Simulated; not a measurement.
# Rb2Cl6V2, r2SCAN: a self-consistent calculation at fixed positions

Program: an electronic-structure code (development build), plane waves with its own PAW datasets. The cell is strained, with displaced atoms. It was generated, and needn't be a real material.

## Input

Lengths are in Å, energies in eV and positions fractional. Keys for the starting density, mixing and convergence are left out.

```yaml
crystal:
  lattice:
    - [6.967485, -0.029195, -0.045928]
    - [-3.509026, 6.241201, 0.060698]
    - [-0.038984, 0.036984, 5.92255]
  atoms:
    - { symbol: Rb, position: [0.294265, 0.626585, 0.752848] }
    - { symbol: Rb, position: [0.664962, 0.34802, 0.247983] }
    - { symbol: Cl, position: [0.207788, 0.321551, 0.281121] }
    - { symbol: Cl, position: [0.818209, 0.198374, 0.790819] }
    - { symbol: Cl, position: [0.69853, 0.823578, 0.284643] }
    - { symbol: Cl, position: [0.804978, 0.688542, 0.667315] }
    - { symbol: Cl, position: [0.133226, 0.807635, 0.197605] }
    - { symbol: Cl, position: [0.314991, 0.135322, 0.73535] }
    - { symbol: V, position: [0.002679, 0.028977, 0.984018] }
    - { symbol: V, position: [0.005514, 0.0128, 0.447483] }
kpoints:
  mp_grid: { grid: [3, 3, 3], shift: [0.5, 0.0, 0.5] }
magnetization:
  spin_polarized: false
scf:
  occupations: { method: fermi_dirac, width: 0.1125 }
  lower_state_search: "off"
hamiltonian:
  pseudopotentials: { kind: paw }
  xc: r2scan
basis:
  ecutwfc: 500
```

## Result

- Free energy: -18905.3514 eV per cell, -1890.5351 eV per atom (its zero depends on the PAW datasets)
- Energy extrapolated to zero smearing: -18905.1142 eV per cell
- Valence electrons: 86
- k-points at the start of the run: 14
- Spin: not polarised

Electrons near each atom are the smooth valence density's integral over a sphere (radii in Å: Rb 1.40, Cl 1.28, V 1.40). The spheres may overlap, only waves up to 11 Å⁻¹ are summed, and the values aren't ionic charges.

| Atom | Electrons |
|---|---|
| Rb 1 | 7.44 |
| Rb 2 | 7.46 |
| Cl 3 | 6.37 |
| Cl 4 | 6.24 |
| Cl 5 | 6.41 |
| Cl 6 | 6.28 |
| Cl 7 | 6.26 |
| Cl 8 | 6.28 |
| V 9 | 11.94 |
| V 10 | 12.50 |

Long-wave Fourier components of the smooth valence density, as its integral over the cell times exp(-iG·r), in electrons:

| h k l | d, Å | Re | Im |
|---|---|---|---|
| 0 1 0 | 6.226 | 19.3 | -2.74 |
| 1 -1 0 | 6.101 | 24.7 | -0.48 |
| 1 0 0 | 6.059 | 22.9 | -0.23 |
| 0 0 1 | 5.922 | -1.69 | -2.94 |
| 0 1 1 | 4.317 | 1.57 | -4.45 |
| 1 -1 -1 | 4.287 | -1.15 | 7.39 |
| 0 1 -1 | 4.265 | 2.14 | -1.21 |
| 1 0 -1 | 4.247 | -1.43 | 0.42 |
| 1 0 1 | 4.224 | 4.44 | -4.24 |
| 1 -1 1 | 4.213 | -8.76 | -4.59 |
| 1 -2 0 | 3.579 | 20.0 | -0.24 |
| 1 1 0 | 3.553 | 19.0 | 0.06 |
| 2 -1 0 | 3.483 | 19.0 | 1.85 |
| 0 2 0 | 3.113 | 1.53 | -4.81 |

This state isn't known to be the ground state.
